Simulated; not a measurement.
# Fe4B4, r2SCAN: a self-consistent calculation at fixed positions

Program: an electronic-structure code (development build), plane waves with its own PAW datasets. The cell matches entry 1010477 of the Crystallography Open Database, at 1.030 times its volume per atom.

## Input

Lengths are in Å, energies in eV and positions fractional. Keys for the starting density, mixing and convergence are left out.

```yaml
crystal:
  lattice:
    - [4.09286357, 0.0, 0.0]
    - [0.0, 5.54904647, 0.0]
    - [0.0, 0.0, 2.9749756]
  atoms:
    - { symbol: Fe, position: [0.125, 0.18, 0.25] }
    - { symbol: Fe, position: [0.875, 0.82, 0.75] }
    - { symbol: Fe, position: [0.625, 0.32, 0.75] }
    - { symbol: Fe, position: [0.375, 0.68, 0.25] }
    - { symbol: B, position: [0.61, 0.036, 0.25] }
    - { symbol: B, position: [0.39, 0.964, 0.75] }
    - { symbol: B, position: [0.11, 0.464, 0.75] }
    - { symbol: B, position: [0.89, 0.536, 0.25] }
kpoints:
  mp_grid: { grid: [5, 3, 6], shift: [0.5, 0.0, 0.5] }
magnetization:
  spin_polarized: false
scf:
  occupations: { method: fermi_dirac, width: 0.0226 }
  lower_state_search: "off"
hamiltonian:
  pseudopotentials: { kind: paw }
  xc: r2scan
basis:
  ecutwfc: 500
```

## Result

- Free energy: -18569.4799 eV per cell, -2321.1850 eV per atom (its zero depends on the PAW datasets)
- Energy extrapolated to zero smearing: -18569.4696 eV per cell
- Valence electrons: 76
- k-points at the start of the run: 18
- Spin: not polarised

Electrons near each atom are the smooth valence density's integral over a sphere (radii in Å: Fe 1.40, B 1.15). The spheres may overlap, only waves up to 11 Å⁻¹ are summed, and the values aren't ionic charges.

| Atom | Electrons |
|---|---|
| Fe 1 | 16.36 |
| Fe 2 | 16.36 |
| Fe 3 | 16.36 |
| Fe 4 | 16.36 |
| B 5 | 3.32 |
| B 6 | 3.32 |
| B 7 | 3.32 |
| B 8 | 3.32 |

Long-wave Fourier components of the smooth valence density, as its integral over the cell times exp(-iG·r), in electrons:

| h k l | d, Å | Re | Im |
|---|---|---|---|
| 1 1 0 | 3.294 | 9.82 | 0.00 |
| 1 -1 0 | 3.294 | 9.82 | 0.00 |
| 0 2 0 | 2.775 | -23.6 | 0.00 |
| 1 0 1 | 2.406 | -25.7 | 0.00 |
| 1 0 -1 | 2.406 | 25.7 | 0.00 |
| 1 2 0 | 2.297 | -19.8 | 0.00 |
| 1 -2 0 | 2.297 | 19.8 | 0.00 |
| 1 1 1 | 2.208 | -23.0 | 0.00 |
| 1 1 -1 | 2.208 | 23.0 | 0.00 |
| 1 -1 1 | 2.208 | 23.0 | 0.00 |
| 1 -1 -1 | 2.208 | -23.0 | 0.00 |
| 2 0 0 | 2.046 | 0.45 | 0.00 |
| 0 2 1 | 2.029 | -27.1 | 0.00 |
| 0 2 -1 | 2.029 | 27.1 | 0.00 |

This state isn't known to be the ground state.
